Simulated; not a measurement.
# Sn2La2Ag2, PBE: a self-consistent calculation at fixed positions

Program: an electronic-structure code (development build), plane waves with its own PAW datasets. The cell is a known structure type with other elements put in, at an estimated volume. It was generated, and needn't be a real material.

## Input

Lengths are in Å, energies in eV and positions fractional. Keys for the starting density, mixing and convergence are left out.

```yaml
crystal:
  lattice:
    - [4.796998, 0.0, 0.0]
    - [-2.398499, 4.154324, 0.0]
    - [0.0, 0.0, 7.484765]
  atoms:
    - { symbol: Sn, position: [0.3333, 0.6667, 0.279] }
    - { symbol: Sn, position: [0.6666, 0.3333, 0.779] }
    - { symbol: La, position: [0.0, 0.0, 0.0] }
    - { symbol: La, position: [0.0, 0.0, 0.5] }
    - { symbol: Ag, position: [0.3333, 0.6667, 0.685] }
    - { symbol: Ag, position: [0.6666, 0.3333, 0.185] }
kpoints:
  mp_grid: { grid: [4, 4, 3], shift: [0.0, 0.0, 0.0] }
magnetization:
  spin_polarized: false
scf:
  occupations: { method: cold, width: 0.0561 }
  lower_state_search: "off"
hamiltonian:
  pseudopotentials: { kind: paw }
  xc: pbe
basis:
  ecutwfc: 420
```

## Result

- Free energy: -39733.3591 eV per cell, -6622.2265 eV per atom (its zero depends on the PAW datasets)
- Energy extrapolated to zero smearing: -39733.3588 eV per cell
- Valence electrons: 88
- k-points at the start of the run: 17
- Spin: not polarised

Electrons near each atom are the smooth valence density's integral over a sphere (radii in Å: Sn 1.40, La 1.40, Ag 1.40). The spheres may overlap, only waves up to 11 Å⁻¹ are summed, and the values aren't ionic charges.

| Atom | Electrons |
|---|---|
| Sn 1 | 12.40 |
| Sn 2 | 12.40 |
| La 3 | 8.25 |
| La 4 | 8.25 |
| Ag 5 | 18.17 |
| Ag 6 | 18.17 |

Long-wave Fourier components of the smooth valence density, as its integral over the cell times exp(-iG·r), in electrons:

| h k l | d, Å | Re | Im |
|---|---|---|---|
| 0 1 0 | 4.154 | -13.1 | 0.00 |
| 1 0 0 | 4.154 | -13.2 | -0.01 |
| 1 -1 0 | 4.154 | -13.2 | -0.01 |
| 0 0 2 | 3.742 | -26.9 | -14.2 |
| 0 1 1 | 3.632 | -6.47 | -12.8 |
| 0 1 -1 | 3.632 | 6.47 | -12.8 |
| 1 0 1 | 3.632 | 6.46 | 12.8 |
| 1 0 -1 | 3.632 | -6.47 | 12.8 |
| 1 -1 1 | 3.632 | -6.46 | -12.8 |
| 1 -1 -1 | 3.632 | 6.47 | -12.8 |
| 0 1 2 | 2.780 | 22.1 | 5.92 |
| 0 1 -2 | 2.780 | 22.1 | -5.92 |
| 1 0 2 | 2.780 | 22.1 | 5.93 |
| 1 0 -2 | 2.780 | 22.1 | -5.92 |

This state isn't known to be the ground state.
